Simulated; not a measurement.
# CoFe, PBE: a self-consistent calculation at fixed positions

Program: an electronic-structure code (development build), plane waves with its own PAW datasets. The cell is a known structure type with other elements put in, at an estimated volume, with no exact symmetry. It was generated, and needn't be a real material.

## Input

Lengths are in Å, energies in eV and positions fractional. Keys for the starting density, mixing and convergence are left out.

```yaml
crystal:
  lattice:
    - [2.45201847, 0.06609742, -0.04792964]
    - [-1.31222007, 2.13626641, 0.02231496]
    - [-0.13665717, -0.08971761, 4.00341377]
  atoms:
    - { symbol: Co, position: [0.344400674, 0.677825422, 0.25483121], spin: 2.14, spin_axis: [0.0, 0.0, 1.0] }
    - { symbol: Fe, position: [0.689372219, 0.318864571, 0.737650217], spin: 2.86, spin_axis: [0.86603, 0.0, -0.5] }
kpoints:
  mp_grid: { grid: [8, 8, 5], shift: [0.0, 0.0, 0.0] }
magnetization:
  noncollinear: true
  spin_orbit: false
scf:
  occupations: { method: fermi_dirac, width: 0.0583 }
hamiltonian:
  pseudopotentials: { kind: paw }
  xc: pbe
basis:
  ecutwfc: 420
```

## Result

The moments were held by a constraint that the input above leaves out: spin_locking {"lock_directions": true}.

- Free energy: -9606.2708 eV per cell, -4803.1354 eV per atom (its zero depends on the PAW datasets)
- Energy extrapolated to zero smearing: -9606.2454 eV per cell
- Valence electrons: 33
- k-points at the start of the run: 162
- Spin: spinor wavefunctions
- Total spin moment of the cell: about (0.6, 0.0, -0.3) μB

Electrons near each atom are the smooth valence density's integral over a sphere (radii in Å: Co 1.39, Fe 1.40). The spheres may overlap, only waves up to 11 Å⁻¹ are summed, and the values aren't ionic charges. The spin moments are the program's own, under a smooth weight round each atom that overlaps its neighbours', so an atom can show some of a neighbour's spin and they needn't add up to the total.

| Atom | Electrons | Spin moment (x, y, z), μB |
|---|---|---|
| Co 1 | 17.21 | 0.01, 0.00, -0.01 |
| Fe 2 | 16.25 | 0.56, 0.00, -0.33 |

Long-wave Fourier components of the smooth valence density, as its integral over the cell times exp(-iG·r), in electrons:

| h k l | d, Å | Re | Im |
|---|---|---|---|
| 0 0 1 | 4.000 | -1.45 | -1.14 |
| 0 1 0 | 2.170 | -8.23 | 0.98 |
| 1 -1 0 | 2.146 | -11.2 | 2.27 |
| 1 0 0 | 2.121 | -8.86 | -0.11 |
| 0 0 2 | 2.000 | -17.7 | -0.71 |
| 0 1 -1 | 1.926 | -15.1 | -0.36 |
| 1 -1 -1 | 1.921 | -13.2 | 1.09 |
| 1 0 -1 | 1.920 | 15.4 | -2.51 |
| 0 1 1 | 1.890 | 15.6 | 0.98 |
| 1 -1 1 | 1.863 | 13.9 | -0.64 |
| 1 0 1 | 1.830 | -13.9 | 1.76 |
| 1 0 -2 | 1.499 | 4.90 | 0.32 |
| 1 -1 -2 | 1.491 | 8.49 | -2.25 |
| 0 1 -2 | 1.488 | 6.68 | -1.22 |
